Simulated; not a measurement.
# Si2, r2SCAN: a self-consistent calculation at fixed positions

Program: an electronic-structure code (development build), plane waves with its own PAW datasets. The system is an isolated atom, molecule or cluster in a periodic box.

## Input

Lengths are in Å, energies in eV and positions fractional. Keys for the starting density, mixing and convergence are left out.

```yaml
crystal:
  lattice:
    - [12.69175, 0.0, 0.0]
    - [0.0, 11.881447, 0.0]
    - [0.0, 0.0, 9.436862]
  atoms:
    - { symbol: Si, position: [0.797163, 0.215251, 0.322075] }
    - { symbol: Si, position: [0.858077, 0.348025, 0.412118] }
kpoints:
  mp_grid: { grid: [1, 1, 1], shift: [0.0, 0.0, 0.0] }
magnetization:
  spin_polarized: false
scf:
  occupations: { method: gaussian, width: 0.0501 }
  lower_state_search: "off"
hamiltonian:
  pseudopotentials: { kind: paw }
  xc: r2scan
basis:
  ecutwfc: 500
```

## Result

- Free energy: -1271.0246 eV per cell, -635.5123 eV per atom (its zero depends on the PAW datasets)
- Energy extrapolated to zero smearing: -1271.0025 eV per cell
- Valence electrons: 8
- k-points at the start of the run: 1
- Spin: not polarised

Electrons near each atom are the smooth valence density's integral over a sphere (radii in Å: Si 1.40). The spheres may overlap, only waves up to 11 Å⁻¹ are summed, and the values aren't ionic charges.

| Atom | Electrons |
|---|---|
| Si 1 | 3.13 |
| Si 2 | 3.13 |

Long-wave Fourier components of the smooth valence density, as its integral over the cell times exp(-iG·r), in electrons:

| h k l | d, Å | Re | Im |
|---|---|---|---|
| 1 0 0 | 12.692 | 3.41 | 6.42 |
| 0 1 0 | 11.881 | -1.34 | -6.66 |
| 0 0 1 | 9.437 | -4.49 | -4.96 |
| 1 1 0 | 8.674 | 4.45 | -3.65 |
| 1 -1 0 | 8.674 | -6.32 | 1.88 |
| 1 0 1 | 7.573 | 1.98 | -5.47 |
| 1 0 -1 | 7.573 | -6.17 | -1.56 |
| 0 1 1 | 7.390 | -3.04 | 4.11 |
| 0 1 -1 | 7.390 | 5.39 | 3.20 |
| 1 1 1 | 6.386 | -4.03 | -0.60 |
| 1 1 -1 | 6.386 | -0.28 | 5.58 |
| 1 -1 1 | 6.386 | 4.98 | 3.02 |
| 1 -1 -1 | 6.386 | 2.26 | -4.72 |
| 2 0 0 | 6.346 | -3.06 | 4.52 |

This state isn't known to be the ground state.
